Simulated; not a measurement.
# Sc4Ge6Li4, RPBE: a self-consistent calculation at fixed positions

Program: an electronic-structure code (development build), plane waves with its own PAW datasets. The cell is a known structure type with other elements put in, at an estimated volume. It was generated, and needn't be a real material.

## Input

Lengths are in Å, energies in eV and positions fractional. Keys for the starting density, mixing and convergence are left out.

```yaml
crystal:
  lattice:
    - [4.097938, 0.0, 0.0]
    - [2.048969, -8.667345, 0.0]
    - [0.0, 0.0, -6.41151]
  atoms:
    - { symbol: Sc, position: [0.44795, 0.1041, 0.75] }
    - { symbol: Sc, position: [0.55205, 0.8959, 0.25] }
    - { symbol: Sc, position: [0.65767, 0.68466, 0.75] }
    - { symbol: Sc, position: [0.34233, 0.31534, 0.25] }
    - { symbol: Ge, position: [0.06202, 0.87596, 0.93314] }
    - { symbol: Ge, position: [0.93798, 0.12404, 0.43314] }
    - { symbol: Ge, position: [0.93798, 0.12404, 0.06686] }
    - { symbol: Ge, position: [0.06202, 0.87596, 0.56686] }
    - { symbol: Ge, position: [0.2798, 0.4404, 0.75] }
    - { symbol: Ge, position: [0.7202, 0.5596, 0.25] }
    - { symbol: Li, position: [0.1912, 0.6176, 0.4359] }
    - { symbol: Li, position: [0.8088, 0.3824, 0.9359] }
    - { symbol: Li, position: [0.8088, 0.3824, 0.5641] }
    - { symbol: Li, position: [0.1912, 0.6176, 0.0641] }
kpoints:
  mp_grid: { grid: [5, 2, 3], shift: [0.5, 0.5, 0.5] }
magnetization:
  spin_polarized: false
scf:
  occupations: { method: fermi_dirac }
  lower_state_search: "off"
hamiltonian:
  pseudopotentials: { kind: paw }
  xc: rpbe
basis:
  ecutwfc: 420
```

## Result

- Free energy: -35193.1820 eV per cell, -2513.7987 eV per atom (its zero depends on the PAW datasets)
- Energy extrapolated to zero smearing: -35193.1148 eV per cell
- Valence electrons: 140
- k-points at the start of the run: 10
- Spin: not polarised

Electrons near each atom are the smooth valence density's integral over a sphere (radii in Å: Sc 1.40, Ge 1.40, Li 1.40). The spheres may overlap, only waves up to 11 Å⁻¹ are summed, and the values aren't ionic charges.

| Atom | Electrons |
|---|---|
| Sc 1 | 9.50 |
| Sc 2 | 9.50 |
| Sc 3 | 9.45 |
| Sc 4 | 9.45 |
| Ge 5 | 13.27 |
| Ge 6 | 13.27 |
| Ge 7 | 13.27 |
| Ge 8 | 13.27 |
| Ge 9 | 13.03 |
| Ge 10 | 13.03 |
| Li 11 | 3.30 |
| Li 12 | 3.30 |
| Li 13 | 3.30 |
| Li 14 | 3.30 |

Long-wave Fourier components of the smooth valence density, as its integral over the cell times exp(-iG·r), in electrons:

| h k l | d, Å | Re | Im |
|---|---|---|---|
| 0 1 0 | 8.667 | 12.7 | 0.00 |
| 0 1 1 | 5.154 | -7.77 | 0.00 |
| 0 1 -1 | 5.154 | 7.77 | 0.00 |
| 0 2 0 | 4.334 | 11.4 | 0.00 |
| 1 0 0 | 3.988 | 17.0 | 0.00 |
| 1 1 0 | 3.988 | 17.0 | 0.00 |
| 0 2 1 | 3.590 | -10.7 | 0.00 |
| 0 2 -1 | 3.590 | 10.7 | 0.00 |
| 1 0 1 | 3.386 | 16.7 | 0.00 |
| 1 0 -1 | 3.386 | -16.7 | 0.00 |
| 1 1 1 | 3.386 | -16.7 | 0.00 |
| 1 1 -1 | 3.386 | 16.7 | 0.00 |
| 1 2 0 | 3.343 | 25.6 | 0.00 |
| 1 -1 0 | 3.343 | 25.6 | 0.00 |

This state isn't known to be the ground state.
